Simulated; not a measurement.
# IYbBi2O4, PBE: a self-consistent calculation at fixed positions

Program: an electronic-structure code (development build), plane waves with its own PAW datasets. The cell is strained, with displaced atoms. It was generated, and needn't be a real material.

## Input

Lengths are in Å, energies in eV and positions fractional. Keys for the starting density, mixing and convergence are left out.

```yaml
crystal:
  lattice:
    - [3.797131, 0.02036, -0.050437]
    - [0.02036, 3.886324, 0.008164]
    - [-0.124278, 0.020116, 9.584713]
  atoms:
    - { symbol: I, position: [0.005362, 0.998801, 0.495239] }
    - { symbol: Yb, position: [0.998463, 0.0166, 0.995925] }
    - { symbol: Bi, position: [0.455365, 0.519596, 0.746765] }
    - { symbol: Bi, position: [0.496121, 0.526702, 0.259156] }
    - { symbol: O, position: [0.462534, 0.997925, 0.866311] }
    - { symbol: O, position: [0.988739, 0.514265, 0.864206] }
    - { symbol: O, position: [0.511495, 0.026566, 0.143449] }
    - { symbol: O, position: [0.982198, 0.516355, 0.133128] }
kpoints:
  mp_grid: { grid: [5, 5, 2], shift: [0.5, 0.5, 0.0] }
magnetization:
  spin_polarized: false
scf:
  occupations: { method: fermi_dirac }
  lower_state_search: "off"
hamiltonian:
  pseudopotentials: { kind: paw }
  xc: pbe
basis:
  ecutwfc: 420
```

## Result

- Free energy: -48374.0632 eV per cell, -6046.7579 eV per atom (its zero depends on the PAW datasets)
- Energy extrapolated to zero smearing: -48373.9314 eV per cell
- Valence electrons: 95
- k-points at the start of the run: 26
- Spin: not polarised

Electrons near each atom are the smooth valence density's integral over a sphere (radii in Å: I 1.40, Yb 1.40, Bi 1.40, O 0.95). The spheres may overlap, only waves up to 11 Å⁻¹ are summed, and the values aren't ionic charges.

| Atom | Electrons |
|---|---|
| I 1 | 15.13 |
| Yb 2 | 22.16 |
| Bi 3 | 12.79 |
| Bi 4 | 12.75 |
| O 5 | 5.72 |
| O 6 | 5.73 |
| O 7 | 5.68 |
| O 8 | 5.68 |

Long-wave Fourier components of the smooth valence density, as its integral over the cell times exp(-iG·r), in electrons:

| h k l | d, Å | Re | Im |
|---|---|---|---|
| 0 0 1 | 9.582 | 21.1 | -0.07 |
| 0 0 2 | 4.791 | 8.32 | 2.73 |
| 0 1 0 | 3.886 | 11.4 | 1.18 |
| 1 0 0 | 3.796 | 11.8 | -3.01 |
| 0 1 1 | 3.607 | 6.71 | -2.09 |
| 0 1 -1 | 3.596 | 7.09 | -1.75 |
| 1 0 -1 | 3.561 | 3.89 | -0.12 |
| 1 0 1 | 3.498 | 11.0 | 1.49 |
| 0 0 3 | 3.194 | -7.51 | 0.79 |
| 0 1 2 | 3.025 | 40.9 | -2.79 |
| 1 0 -2 | 3.014 | 40.9 | 1.26 |
| 0 1 -2 | 3.012 | 42.3 | -4.85 |
| 1 0 2 | 2.938 | 43.0 | 2.92 |
| 1 1 0 | 2.730 | 21.9 | -1.60 |

This state isn't known to be the ground state.
